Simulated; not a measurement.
# Ag4As4Se8, PBE: a self-consistent calculation at fixed positions

Program: an electronic-structure code (development build), plane waves with its own PAW datasets. The cell is strained, with displaced atoms. It was generated, and needn't be a real material.

## Input

Lengths are in Å, energies in eV and positions fractional. Keys for the starting density, mixing and convergence are left out.

```yaml
crystal:
  lattice:
    - [6.086334, 3.367873, 0.040612]
    - [-4.115377, 6.835895, -0.044659]
    - [2.083376, 1.109412, 6.98199]
  atoms:
    - { symbol: Ag, position: [0.033716, 0.237572, 0.486266] }
    - { symbol: Ag, position: [0.960796, 0.777647, 0.511626] }
    - { symbol: Ag, position: [0.578572, 0.980449, 0.500111] }
    - { symbol: Ag, position: [0.48563, 0.550683, 0.474108] }
    - { symbol: As, position: [0.022526, 0.0162, 0.01287] }
    - { symbol: As, position: [0.982979, 0.479993, 0.016409] }
    - { symbol: As, position: [0.487779, 0.259924, 0.047941] }
    - { symbol: As, position: [0.482926, 0.731643, 0.064731] }
    - { symbol: Se, position: [0.255737, 0.240296, 0.706956] }
    - { symbol: Se, position: [0.185884, 0.778157, 0.79535] }
    - { symbol: Se, position: [0.761559, 0.951106, 0.777619] }
    - { symbol: Se, position: [0.749756, 0.473076, 0.78799] }
    - { symbol: Se, position: [0.277645, 0.037603, 0.239167] }
    - { symbol: Se, position: [0.241484, 0.482773, 0.180557] }
    - { symbol: Se, position: [0.745042, 0.228714, 0.227678] }
    - { symbol: Se, position: [0.750188, 0.745515, 0.179986] }
kpoints:
  mp_grid: { grid: [3, 3, 3], shift: [0.0, 0.0, 0.0] }
magnetization:
  spin_polarized: false
scf:
  occupations: { method: fermi_dirac }
  lower_state_search: "off"
hamiltonian:
  pseudopotentials: { kind: paw }
  xc: pbe
basis:
  ecutwfc: 420
```

## Result

- Free energy: -93536.5880 eV per cell, -5846.0368 eV per atom (its zero depends on the PAW datasets)
- Energy extrapolated to zero smearing: -93536.5385 eV per cell
- Valence electrons: 264
- k-points at the start of the run: 14
- Spin: not polarised

Electrons near each atom are the smooth valence density's integral over a sphere (radii in Å: Ag 1.40, As 1.40, Se 1.40). The spheres may overlap, only waves up to 11 Å⁻¹ are summed, and the values aren't ionic charges.

| Atom | Electrons |
|---|---|
| Ag 1 | 17.96 |
| Ag 2 | 17.92 |
| Ag 3 | 17.85 |
| Ag 4 | 17.79 |
| As 5 | 13.70 |
| As 6 | 13.75 |
| As 7 | 13.88 |
| As 8 | 13.87 |
| Se 9 | 14.78 |
| Se 10 | 14.86 |
| Se 11 | 14.92 |
| Se 12 | 14.83 |
| Se 13 | 14.98 |
| Se 14 | 15.09 |
| Se 15 | 14.94 |
| Se 16 | 15.06 |

Long-wave Fourier components of the smooth valence density, as the integral over the cell of the density times exp(-iG·r), in electrons:

| h k l | d, Å | Re | Im |
|---|---|---|---|
| 0 1 0 | 7.973 | 7.14 | 1.07 |
| 0 0 1 | 6.968 | 5.13 | -13.5 |
| 1 0 0 | 6.574 | 5.13 | 5.65 |
| 1 0 1 | 5.819 | -1.11 | 14.5 |
| 0 1 -1 | 5.275 | -4.26 | -3.58 |
| 0 1 1 | 5.219 | -20.5 | 4.75 |
| 1 -1 0 | 5.151 | 21.5 | 7.81 |
| 1 1 0 | 4.997 | -9.10 | 1.99 |
| 1 -1 1 | 4.784 | 0.42 | -12.8 |
| 1 1 1 | 4.620 | 1.48 | -0.50 |
| 1 0 -1 | 4.154 | 4.73 | -17.9 |
| 0 2 0 | 3.987 | -5.87 | 4.12 |
| 1 -1 -1 | 3.704 | -23.9 | -14.8 |
| 1 1 -1 | 3.665 | 11.8 | -3.89 |

This state isn't known to be the ground state.
